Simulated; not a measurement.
# Ba2Fe2Sb2F2, r2SCAN: a self-consistent calculation at fixed positions

Program: an electronic-structure code (development build), plane waves with its own PAW datasets. The cell is a known structure type with other elements put in, then strained and with its atoms displaced. It was generated, and needn't be a real material.

## Input

Lengths are in Å, energies in eV and positions fractional. Keys for the starting density, mixing and convergence are left out.

```yaml
crystal:
  lattice:
    - [4.547626, -0.07829, 0.105487]
    - [-0.07829, 4.359891, 0.079686]
    - [0.239885, 0.181213, 9.716462]
  atoms:
    - { symbol: Ba, position: [0.274887, 0.276285, 0.32299] }
    - { symbol: Ba, position: [0.707612, 0.825855, 0.667817] }
    - { symbol: Fe, position: [0.300254, 0.641324, 0.014222], spin: 4.0 }
    - { symbol: Fe, position: [0.66939, 0.243612, 0.986083], spin: -4.0 }
    - { symbol: Sb, position: [0.744976, 0.728787, 0.141755] }
    - { symbol: Sb, position: [0.267452, 0.258182, 0.843543] }
    - { symbol: F, position: [0.272146, 0.820642, 0.49416] }
    - { symbol: F, position: [0.730824, 0.244681, 0.490878] }
kpoints:
  mp_grid: { grid: [4, 4, 2], shift: [0.5, 0.5, 0.0] }
magnetization:
  spin_polarized: true
scf:
  occupations: { method: cold, width: 0.0471 }
hamiltonian:
  pseudopotentials: { kind: paw }
  xc: r2scan
basis:
  ecutwfc: 500
```

## Result

- Free energy: -35525.2996 eV per cell, -4440.6624 eV per atom (its zero depends on the PAW datasets)
- Energy extrapolated to zero smearing: -35525.2997 eV per cell
- Valence electrons: 96
- k-points at the start of the run: 16
- Spin: collinear
- Total spin moment of the cell: about 0.0 μB

Electrons near each atom are the smooth valence density's integral over a sphere (radii in Å: Ba 1.40, Fe 1.40, Sb 1.40, F 0.96). The spheres may overlap, only waves up to 11 Å⁻¹ are summed, and the values aren't ionic charges. The spin moments are the program's own, from other spheres that don't overlap.

| Atom | Electrons | Spin moment, μB |
|---|---|---|
| Ba 1 | 7.35 | 0.00 |
| Ba 2 | 7.36 | 0.00 |
| Fe 3 | 15.58 | 2.77 |
| Fe 4 | 15.54 | -2.76 |
| Sb 5 | 13.37 | 0.01 |
| Sb 6 | 13.44 | 0.00 |
| F 7 | 6.71 | 0.00 |
| F 8 | 6.72 | 0.00 |

Long-wave Fourier components of the smooth valence density, as its integral over the cell times exp(-iG·r), in electrons:

| h k l | d, Å | Re | Im |
|---|---|---|---|
| 0 0 1 | 9.703 | 25.4 | -0.14 |
| 0 0 2 | 4.851 | 26.0 | 0.10 |
| 1 0 0 | 4.541 | -16.7 | -1.13 |
| 0 1 0 | 4.356 | -5.46 | -4.29 |
| 1 0 1 | 4.192 | -2.14 | -1.73 |
| 1 0 -1 | 4.038 | -15.3 | 0.94 |
| 0 1 1 | 4.032 | -1.83 | 2.65 |
| 0 1 -1 | 3.918 | -23.3 | -5.71 |
| 1 0 2 | 3.399 | 11.6 | 0.46 |
| 0 1 2 | 3.304 | 24.0 | -0.57 |
| 1 0 -2 | 3.237 | -29.6 | 1.91 |
| 0 0 3 | 3.234 | 1.25 | -3.54 |
| 1 -1 0 | 3.202 | -2.61 | 3.52 |
| 0 1 -2 | 3.181 | -31.7 | -1.35 |

This state isn't known to be the ground state.
